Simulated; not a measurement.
# Pd6Sc2H2O4In2, a composed functional: a self-consistent calculation at fixed positions

Program: an electronic-structure code (development build), plane waves with its own PAW datasets. The cell is a stack of two films. It was generated, and needn't be a real material.

## Input

Lengths are in Å, energies in eV and positions fractional. Keys for the starting density, mixing and convergence are left out.

```yaml
crystal:
  lattice:
    - [4.569761, -0.029356, 0.007428]
    - [-0.02713, 4.219277, -0.007963]
    - [0.018237, -0.021157, 11.214684]
  atoms:
    - { symbol: Pd, position: [0.429644, 0.690514, 0.068453] }
    - { symbol: Pd, position: [0.432998, 0.694895, 0.349507] }
    - { symbol: Pd, position: [0.930735, 0.685157, 0.208823] }
    - { symbol: Pd, position: [0.929174, 0.685075, 0.492105] }
    - { symbol: Pd, position: [0.425541, 0.190236, 0.209454] }
    - { symbol: Pd, position: [0.42385, 0.200051, 0.487022] }
    - { symbol: Sc, position: [0.922348, 0.192274, 0.070563] }
    - { symbol: Sc, position: [0.929956, 0.18124, 0.34915] }
    - { symbol: H, position: [0.147881, 0.84973, 0.687871] }
    - { symbol: H, position: [0.637903, 0.421549, 0.864736] }
    - { symbol: O, position: [0.263773, 0.660534, 0.688936] }
    - { symbol: O, position: [0.759221, 0.622776, 0.863528] }
    - { symbol: O, position: [0.98667, 0.107433, 0.686118] }
    - { symbol: O, position: [0.48539, 0.154918, 0.861595] }
    - { symbol: In, position: [0.622917, 0.895168, 0.687576] }
    - { symbol: In, position: [0.122008, 0.366781, 0.865384] }
kpoints:
  mp_grid: { grid: [4, 4, 2], shift: [0.5, 0.0, 0.0] }
magnetization:
  spin_polarized: false
scf:
  occupations: { method: fermi_dirac }
  lower_state_search: "off"
hamiltonian:
  pseudopotentials: { kind: paw }
  xc:
    exchange: { pbe: { weight: 1.0, kappa: 0.813, mu: 0.1225 } }
    correlation: lda
basis:
  ecutwfc: 420
```

## Result

- Free energy: -59394.4221 eV per cell, -3712.1514 eV per atom (its zero depends on the PAW datasets)
- Energy extrapolated to zero smearing: -59394.3577 eV per cell
- Valence electrons: 182
- k-points at the start of the run: 16
- Spin: not polarised

Electrons near each atom are the smooth valence density's integral over a sphere (radii in Å: Pd 1.40, Sc 1.40, H 0.66, O 0.95, In 1.40). The spheres may overlap, only waves up to 11 Å⁻¹ are summed, and the values aren't ionic charges.

| Atom | Electrons |
|---|---|
| Pd 1 | 17.27 |
| Pd 2 | 17.46 |
| Pd 3 | 17.48 |
| Pd 4 | 17.26 |
| Pd 5 | 17.49 |
| Pd 6 | 17.30 |
| Sc 7 | 9.66 |
| Sc 8 | 9.79 |
| H 9 | 1.21 |
| H 10 | 1.10 |
| O 11 | 5.92 |
| O 12 | 5.85 |
| O 13 | 5.74 |
| O 14 | 5.74 |
| In 15 | 12.06 |
| In 16 | 11.94 |

Long-wave Fourier components of the smooth valence density, as its integral over the cell times exp(-iG·r), in electrons:

| h k l | d, Å | Re | Im |
|---|---|---|---|
| 0 0 1 | 11.215 | -10.1 | -28.1 |
| 0 0 2 | 5.607 | -7.31 | -0.33 |
| 1 0 0 | 4.569 | -11.8 | -5.88 |
| 1 0 1 | 4.236 | -4.32 | 4.90 |
| 1 0 -1 | 4.227 | 3.28 | -8.81 |
| 0 1 0 | 4.219 | -4.16 | 10.9 |
| 0 1 -1 | 3.954 | -14.5 | -10.8 |
| 0 1 1 | 3.944 | -2.92 | -0.57 |
| 0 0 3 | 3.738 | -18.2 | -9.29 |
| 1 0 2 | 3.548 | 1.63 | -1.55 |
| 1 0 -2 | 3.537 | -3.37 | -1.33 |
| 0 1 -2 | 3.377 | -17.7 | 9.85 |
| 0 1 2 | 3.365 | 4.07 | -13.9 |
| 1 -1 0 | 3.120 | 0.79 | 2.00 |

This state isn't known to be the ground state.
